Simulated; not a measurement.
# Ge2Pt2Sm, a composed functional: a self-consistent calculation at fixed positions

Program: an electronic-structure code (development build), plane waves with its own PAW datasets. The cell is a known structure type with other elements put in, at an estimated volume. It was generated, and needn't be a real material.

## Input

Lengths are in Å, energies in eV and positions fractional. Keys for the starting density, mixing and convergence are left out.

```yaml
crystal:
  lattice:
    - [0.0, 4.109449, 0.0]
    - [4.109449, 0.0, 0.0]
    - [2.054725, 2.054725, -4.72958]
  atoms:
    - { symbol: Ge, position: [0.375, 0.375, 0.25] }
    - { symbol: Ge, position: [0.625, 0.625, 0.75] }
    - { symbol: Pt, position: [0.75, 0.25, 0.5] }
    - { symbol: Pt, position: [0.25, 0.75, 0.5] }
    - { symbol: Sm, position: [0.0, 0.0, 0.0] }
kpoints:
  mp_grid: { grid: [5, 5, 4], shift: [0.5, 0.5, 0.5] }
magnetization:
  spin_polarized: false
scf:
  occupations: { method: cold, width: 0.1474 }
  lower_state_search: "off"
hamiltonian:
  pseudopotentials: { kind: paw }
  xc: { exchange: { slater: 0.13, rpw86: 0.87 }, correlation: lda }
basis:
  ecutwfc: 420
```

## Result

- Free energy: -42284.7549 eV per cell, -8456.9510 eV per atom (its zero depends on the PAW datasets)
- Energy extrapolated to zero smearing: -42284.7655 eV per cell
- Valence electrons: 80
- k-points at the start of the run: 30
- Spin: not polarised

Electrons near each atom are the smooth valence density's integral over a sphere (radii in Å: Ge 1.40, Pt 1.40, Sm 1.40). The spheres may overlap, only waves up to 11 Å⁻¹ are summed, and the values aren't ionic charges.

| Atom | Electrons |
|---|---|
| Ge 1 | 13.87 |
| Ge 2 | 13.87 |
| Pt 3 | 17.46 |
| Pt 4 | 17.46 |
| Sm 5 | 13.94 |

Long-wave Fourier components of the smooth valence density, as the integral over the cell of the density times exp(-iG·r), in electrons:

| h k l | d, Å | Re | Im |
|---|---|---|---|
| 0 0 1 | 4.730 | -16.9 | 0.00 |
| 0 1 0 | 3.769 | -4.86 | 0.00 |
| 1 0 0 | 3.769 | -4.86 | 0.00 |
| 0 1 1 | 3.769 | -4.86 | 0.00 |
| 1 0 1 | 3.769 | -4.86 | 0.00 |
| 1 1 1 | 2.906 | 6.26 | 0.00 |
| 1 -1 0 | 2.906 | 6.26 | 0.00 |
| 0 1 2 | 2.502 | 19.4 | 0.00 |
| 0 1 -1 | 2.502 | 19.4 | 0.00 |
| 1 0 2 | 2.502 | 19.4 | 0.00 |
| 1 0 -1 | 2.502 | 19.4 | 0.00 |
| 1 1 0 | 2.476 | 24.7 | 0.00 |
| 1 1 2 | 2.476 | 24.7 | 0.00 |
| 1 -1 1 | 2.476 | 24.7 | 0.00 |

A later search on this cell and these settings reached a state 15 meV per atom lower, so the state above isn't the ground state. Spin polarisation was switched off, and a magnetic state may lie much lower.
